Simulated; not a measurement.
# Se4Th4, a composed functional: a self-consistent calculation at fixed positions

Program: an electronic-structure code (development build), plane waves with its own PAW datasets. The cell is a crystal's, with a point defect. It was generated, and needn't be a real material. It carries a charge of +1 e.

## Input

Lengths are in Å, energies in eV and positions fractional. Keys for the starting density, mixing and convergence are left out.

```yaml
crystal:
  lattice:
    - [7.85972, -0.014142, -0.063383]
    - [-0.014142, 7.704711, -0.03084]
    - [-0.031691, -0.01542, 3.912516]
  atoms:
    - { symbol: Se, position: [0.228421, 0.224335, 0.505002] }
    - { symbol: Th, position: [0.243111, 0.777325, 0.485028] }
    - { symbol: Th, position: [0.756585, 0.247849, 0.46636] }
    - { symbol: Th, position: [0.751951, 0.715355, 0.47911] }
    - { symbol: Se, position: [0.022303, 0.999348, 0.9754] }
    - { symbol: Se, position: [0.016487, 0.530618, 0.969498] }
    - { symbol: Th, position: [0.507901, 0.985434, 0.967796] }
    - { symbol: Se, position: [0.523897, 0.483568, 0.037627] }
kpoints:
  mp_grid: { grid: [3, 3, 5], shift: [0.0, 0.5, 0.0] }
magnetization:
  spin_polarized: false
scf:
  occupations: { method: fermi_dirac }
  lower_state_search: "off"
hamiltonian:
  pseudopotentials: { kind: paw }
  xc:
    exchange: { pbe: { weight: 1.0, kappa: 0.555, mu: 0.1301 } }
    correlation: { pbe: { weight: 1.0, beta: 0.0714 } }
total_charge: 1
basis:
  ecutwfc: 420
```

## Result

- Free energy: -73861.6325 eV per cell, -9232.7041 eV per atom (its zero depends on the PAW datasets)
- Energy extrapolated to zero smearing: -73861.5080 eV per cell
- Valence electrons: 111
- k-points at the start of the run: 23
- Spin: not polarised

Electrons near each atom are the smooth valence density's integral over a sphere (radii in Å: Se 1.40, Th 1.40). The spheres may overlap, only waves up to 11 Å⁻¹ are summed, and the values aren't ionic charges.

| Atom | Electrons |
|---|---|
| Se 1 | 14.66 |
| Th 2 | 8.46 |
| Th 3 | 8.39 |
| Th 4 | 8.45 |
| Se 5 | 14.81 |
| Se 6 | 14.85 |
| Th 7 | 8.57 |
| Se 8 | 14.85 |

Long-wave Fourier components of the smooth valence density, as the integral over the cell of the density times exp(-iG·r), in electrons:

| h k l | d, Å | Re | Im |
|---|---|---|---|
| 1 0 0 | 7.859 | 7.94 | -5.89 |
| 0 1 0 | 7.705 | -2.62 | -3.04 |
| 1 -1 0 | 5.512 | 11.3 | -9.16 |
| 1 1 0 | 5.491 | 0.94 | -5.85 |
| 2 0 0 | 3.929 | 12.6 | -13.7 |
| 0 0 1 | 3.912 | 13.0 | 0.42 |
| 0 2 0 | 3.852 | 13.8 | -5.38 |
| 1 0 -1 | 3.525 | 2.49 | 0.20 |
| 2 -1 0 | 3.506 | -5.74 | -6.75 |
| 0 1 -1 | 3.499 | -7.88 | 4.89 |
| 2 1 0 | 3.495 | -10.5 | 9.76 |
| 1 0 1 | 3.480 | 7.51 | 11.9 |
| 0 1 1 | 3.477 | -8.71 | 11.9 |
| 1 -2 0 | 3.464 | 4.84 | 14.0 |

This state isn't known to be the ground state.
